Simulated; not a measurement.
# Rh4Te8, PBE: a self-consistent calculation at fixed positions

Program: an electronic-structure code (development build), plane waves with its own PAW datasets. The cell is a slab in vacuum. It was generated, and needn't be a real material.

## Input

Lengths are in Å, energies in eV and positions fractional. Keys for the starting density, mixing and convergence are left out.

```yaml
crystal:
  lattice:
    - [6.577541, 0.0, 0.0]
    - [0.159706, -6.456292, 0.0]
    - [0.0, 0.0, 24.35836152]
  atoms:
    - { symbol: Rh, position: [0.001172, 0.001102, 0.38388401] }
    - { symbol: Rh, position: [0.492002, 0.99478, 0.51765402] }
    - { symbol: Rh, position: [0.991306, 0.497645, 0.51913949] }
    - { symbol: Rh, position: [0.492681, 0.496436, 0.38380759] }
    - { symbol: Te, position: [0.360671, 0.361913, 0.48096082] }
    - { symbol: Te, position: [0.858983, 0.632188, 0.42288286] }
    - { symbol: Te, position: [0.616683, 0.133199, 0.61619242] }
    - { symbol: Te, position: [0.137601, 0.854393, 0.55717282] }
    - { symbol: Te, position: [0.625041, 0.619956, 0.55943821] }
    - { symbol: Te, position: [0.126743, 0.347538, 0.61536951] }
    - { symbol: Te, position: [0.368085, 0.850462, 0.42477706] }
    - { symbol: Te, position: [0.855719, 0.139585, 0.48208396] }
kpoints:
  mp_grid: { grid: [3, 3, 1], shift: [0.5, 0.0, 0.0] }
magnetization:
  spin_polarized: false
scf:
  occupations: { method: fermi_dirac }
hamiltonian:
  pseudopotentials: { kind: paw }
  xc: pbe
basis:
  ecutwfc: 420
```

## Result

- Free energy: -81449.0514 eV per cell, -6787.4209 eV per atom (its zero depends on the PAW datasets)
- Energy extrapolated to zero smearing: -81448.8936 eV per cell
- Valence electrons: 196
- k-points at the start of the run: 5
- Spin: not polarised

Electrons near each atom are the smooth valence density's integral over a sphere (radii in Å: Rh 1.40, Te 1.40). The spheres may overlap, only waves up to 11 Å⁻¹ are summed, and the values aren't ionic charges.

| Atom | Electrons |
|---|---|
| Rh 1 | 15.95 |
| Rh 2 | 16.34 |
| Rh 3 | 16.34 |
| Rh 4 | 16.03 |
| Te 5 | 14.05 |
| Te 6 | 14.02 |
| Te 7 | 13.93 |
| Te 8 | 13.99 |
| Te 9 | 13.98 |
| Te 10 | 13.93 |
| Te 11 | 14.07 |
| Te 12 | 14.03 |

Long-wave Fourier components of the smooth valence density, as its integral over the cell times exp(-iG·r), in electrons:

| h k l | d, Å | Re | Im |
|---|---|---|---|
| 0 0 1 | 24.358 | -171 | -4.38 |
| 0 0 2 | 12.179 | 110 | 6.28 |
| 0 0 3 | 8.120 | -39.4 | -4.10 |
| 1 0 0 | 6.575 | -2.33 | -1.34 |
| 0 1 0 | 6.456 | -1.60 | -1.09 |
| 1 0 1 | 6.348 | 2.29 | 0.65 |
| 1 0 -1 | 6.348 | 1.73 | 1.56 |
| 0 1 1 | 6.241 | 15.7 | -0.09 |
| 0 1 -1 | 6.241 | -12.6 | -1.61 |
| 0 0 4 | 6.090 | -11.1 | -2.05 |
| 1 0 2 | 5.786 | -1.76 | 0.00 |
| 1 0 -2 | 5.786 | -0.67 | -1.06 |
| 0 1 2 | 5.704 | -20.9 | 3.53 |
| 0 1 -2 | 5.704 | 18.0 | 5.38 |

This state isn't known to be the ground state.
